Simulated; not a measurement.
# Bi2Cd6, r2SCAN: a self-consistent calculation at fixed positions

Program: an electronic-structure code (development build), plane waves with its own PAW datasets. The cell is disordered. It was generated, and needn't be a real material.

## Input

Lengths are in Å, energies in eV and positions fractional. Keys for the starting density, mixing and convergence are left out.

```yaml
crystal:
  lattice:
    - [5.940199, -0.529118, 0.966444]
    - [0.38893, 5.812034, 0.157268]
    - [0.596882, -0.198297, 6.385506]
  atoms:
    - { symbol: Bi, position: [0.985791, 0.742234, 0.435687] }
    - { symbol: Bi, position: [0.939517, 0.616776, 0.963402] }
    - { symbol: Cd, position: [0.109984, 0.164075, 0.135788] }
    - { symbol: Cd, position: [0.776848, 0.237208, 0.568355] }
    - { symbol: Cd, position: [0.23081, 0.098499, 0.652459] }
    - { symbol: Cd, position: [0.451227, 0.525957, 0.897134] }
    - { symbol: Cd, position: [0.568208, 0.966389, 0.14987] }
    - { symbol: Cd, position: [0.448264, 0.502413, 0.371155] }
kpoints:
  mp_grid: { grid: [3, 3, 3], shift: [0.5, 0.5, 0.0] }
magnetization:
  spin_polarized: false
scf:
  occupations: { method: fermi_dirac }
  lower_state_search: "off"
hamiltonian:
  pseudopotentials: { kind: paw }
  xc: r2scan
basis:
  ecutwfc: 500
```

## Result

- Free energy: -74430.0021 eV per cell, -9303.7503 eV per atom (its zero depends on the PAW datasets)
- Energy extrapolated to zero smearing: -74429.9535 eV per cell
- Valence electrons: 150
- k-points at the start of the run: 14
- Spin: not polarised

Electrons near each atom are the smooth valence density's integral over a sphere (radii in Å: Bi 1.40, Cd 1.40). The spheres may overlap, only waves up to 11 Å⁻¹ are summed, and the values aren't ionic charges.

| Atom | Electrons |
|---|---|
| Bi 1 | 12.82 |
| Bi 2 | 12.80 |
| Cd 3 | 18.71 |
| Cd 4 | 18.68 |
| Cd 5 | 18.67 |
| Cd 6 | 18.69 |
| Cd 7 | 18.64 |
| Cd 8 | 18.67 |

Long-wave Fourier components of the smooth valence density, as its integral over the cell times exp(-iG·r), in electrons:

| h k l | d, Å | Re | Im |
|---|---|---|---|
| 0 0 1 | 6.207 | -1.63 | -10.1 |
| 1 0 0 | 5.843 | -7.28 | -9.40 |
| 0 1 0 | 5.826 | -2.67 | -15.7 |
| 1 0 1 | 4.923 | -3.26 | -0.33 |
| 0 1 1 | 4.263 | 5.05 | 4.78 |
| 0 1 -1 | 4.233 | -10.5 | 19.2 |
| 1 -1 0 | 4.165 | 22.7 | -0.23 |
| 1 1 0 | 4.088 | 10.1 | -6.73 |
| 1 0 -1 | 3.801 | -8.32 | -10.2 |
| 1 -1 1 | 3.779 | 22.9 | 12.2 |
| 1 1 1 | 3.741 | -17.6 | 5.10 |
| 1 -1 -1 | 3.207 | -9.41 | 14.8 |
| 1 1 -1 | 3.160 | -29.9 | -15.5 |
| 0 0 2 | 3.103 | 14.4 | -13.6 |

This state isn't known to be the ground state.
